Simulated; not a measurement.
# Mg4Pt2Si2Zn, a composed functional: a self-consistent calculation at fixed positions

Program: an electronic-structure code (development build), plane waves with its own PAW datasets. The cell is a crystal's, with a point defect. It was generated, and needn't be a real material.

## Input

Lengths are in Å, energies in eV and positions fractional. Keys for the starting density, mixing and convergence are left out.

```yaml
crystal:
  lattice:
    - [2.174942, 3.966892, 0.032468]
    - [-2.156173, 3.956056, -0.052423]
    - [0.170461, -0.023134, 9.25802]
  atoms:
    - { symbol: Mg, position: [0.342307, 0.330036, 0.587191] }
    - { symbol: Mg, position: [0.66156, 0.660011, 0.082085] }
    - { symbol: Mg, position: [0.314687, 0.340055, 0.928395] }
    - { symbol: Mg, position: [0.684211, 0.667535, 0.425895] }
    - { symbol: Pt, position: [0.302458, 0.358056, 0.256166] }
    - { symbol: Pt, position: [0.667165, 0.630972, 0.75966] }
    - { symbol: Si, position: [0.990295, 0.015473, 0.254825] }
    - { symbol: Si, position: [0.979253, 0.03415, 0.740629] }
    - { symbol: Zn, position: [0.078116, 0.912764, 0.552736] }
kpoints:
  mp_grid: { grid: [5, 5, 2], shift: [0.5, 0.5, 0.0] }
magnetization:
  spin_polarized: false
scf:
  occupations: { method: methfessel_paxton, width: 0.1223 }
  lower_state_search: "off"
hamiltonian:
  pseudopotentials: { kind: paw }
  xc:
    exchange: { pbe: { weight: 1.0, kappa: 0.952, mu: 0.2483 } }
    correlation: pbe
basis:
  ecutwfc: 420
```

## Result

- Free energy: -37476.2588 eV per cell, -4164.0288 eV per atom (its zero depends on the PAW datasets)
- Energy extrapolated to zero smearing: -37476.2595 eV per cell
- Valence electrons: 96
- k-points at the start of the run: 26
- Spin: not polarised

Electrons near each atom are the smooth valence density's integral over a sphere (radii in Å: Mg 1.40, Pt 1.40, Si 1.40, Zn 1.40). The spheres may overlap, only waves up to 11 Å⁻¹ are summed, and the values aren't ionic charges.

| Atom | Electrons |
|---|---|
| Mg 1 | 9.18 |
| Mg 2 | 8.90 |
| Mg 3 | 8.88 |
| Mg 4 | 9.04 |
| Pt 5 | 17.00 |
| Pt 6 | 17.07 |
| Si 7 | 3.25 |
| Si 8 | 4.39 |
| Zn 9 | 12.10 |

Long-wave Fourier components of the smooth valence density, as its integral over the cell times exp(-iG·r), in electrons:

| h k l | d, Å | Re | Im |
|---|---|---|---|
| 0 0 1 | 9.253 | -10.6 | 3.83 |
| 0 0 2 | 4.626 | -7.23 | -4.85 |
| 1 1 0 | 3.961 | -14.0 | -1.08 |
| 1 0 0 | 3.807 | -13.3 | -5.05 |
| 0 1 0 | 3.791 | -21.4 | 3.73 |
| 1 1 -1 | 3.648 | -18.9 | -8.31 |
| 1 1 1 | 3.635 | 1.74 | 3.79 |
| 1 0 1 | 3.559 | -16.7 | 4.16 |
| 0 1 -1 | 3.553 | -0.64 | -5.90 |
| 1 0 -1 | 3.483 | 0.61 | 3.30 |
| 0 1 1 | 3.465 | -16.0 | -2.02 |
| 0 0 3 | 3.084 | -4.09 | 7.25 |
| 1 1 -2 | 3.017 | 4.41 | 8.60 |
| 1 1 2 | 3.001 | 6.32 | -5.60 |

This state isn't known to be the ground state.
